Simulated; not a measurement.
# OC2H5, r2SCAN: a self-consistent calculation at fixed positions

Program: an electronic-structure code (development build), plane waves with its own PAW datasets. The system is an isolated atom, molecule or cluster in a periodic box.

## Input

Lengths are in Å, energies in eV and positions fractional. Keys for the starting density, mixing and convergence are left out.

```yaml
crystal:
  lattice:
    - [11.481138, 0.0, 0.0]
    - [0.0, 9.866577, 0.0]
    - [0.0, 0.0, 9.627956]
  atoms:
    - { symbol: O, position: [0.496822845, 0.418858654, 0.410480213] }
    - { symbol: C, position: [0.390163043, 0.420459376, 0.480778314], spin: 1.0 }
    - { symbol: C, position: [0.572339454, 0.51337661, 0.479289572] }
    - { symbol: H, position: [0.392205973, 0.387015837, 0.584711558] }
    - { symbol: H, position: [0.348876222, 0.522207469, 0.47933158] }
    - { symbol: H, position: [0.651123778, 0.507745739, 0.432866621] }
    - { symbol: H, position: [0.535682204, 0.612984163, 0.484214553] }
    - { symbol: H, position: [0.583436782, 0.478132631, 0.589519787] }
kpoints:
  mp_grid: { grid: [1, 1, 1], shift: [0.0, 0.0, 0.0] }
magnetization:
  spin_polarized: true
scf:
  occupations: { method: fermi_dirac, width: 0.0442 }
hamiltonian:
  pseudopotentials: { kind: paw }
  xc: r2scan
basis:
  ecutwfc: 500
```

## Result

- Free energy: -1149.0227 eV per cell, -143.6278 eV per atom (its zero depends on the PAW datasets)
- Energy extrapolated to zero smearing: -1149.0227 eV per cell
- Valence electrons: 19
- k-points at the start of the run: 1
- Spin: collinear
- Total spin moment of the cell: about 1.0 μB

Electrons near each atom are the smooth valence density's integral over a sphere (radii in Å: O 0.95, C 1.06, H 0.66). The spheres may overlap, only waves up to 11 Å⁻¹ are summed, and the values aren't ionic charges. The spin moments are the program's own, from other spheres that don't overlap.

| Atom | Electrons | Spin moment, μB |
|---|---|---|
| O 1 | 5.97 | 0.02 |
| C 2 | 4.44 | 0.17 |
| C 3 | 4.80 | 0.01 |
| H 4 | 0.93 | 0.00 |
| H 5 | 0.86 | 0.00 |
| H 6 | 0.99 | 0.00 |
| H 7 | 0.91 | 0.00 |
| H 8 | 0.86 | 0.00 |

Long-wave Fourier components of the smooth valence density, as its integral over the cell times exp(-iG·r), in electrons:

| h k l | d, Å | Re | Im |
|---|---|---|---|
| 1 0 0 | 11.481 | -16.0 | -0.81 |
| 0 1 0 | 9.867 | -16.5 | -4.41 |
| 0 0 1 | 9.628 | -16.8 | -3.80 |
| 1 1 0 | 7.483 | 12.1 | 4.21 |
| 1 -1 0 | 7.483 | 15.5 | -3.45 |
| 1 0 1 | 7.377 | 14.1 | 4.29 |
| 1 0 -1 | 7.377 | 13.9 | -2.72 |
| 0 1 1 | 6.891 | 13.3 | 6.96 |
| 0 1 -1 | 6.891 | 15.8 | 0.41 |
| 1 1 1 | 5.908 | -9.41 | -6.51 |
| 1 1 -1 | 5.908 | -11.8 | -0.61 |
| 1 -1 1 | 5.908 | -15.1 | -0.28 |
| 1 -1 -1 | 5.908 | -12.3 | 5.82 |
| 2 0 0 | 5.741 | 9.18 | 0.55 |

This state isn't known to be the ground state.
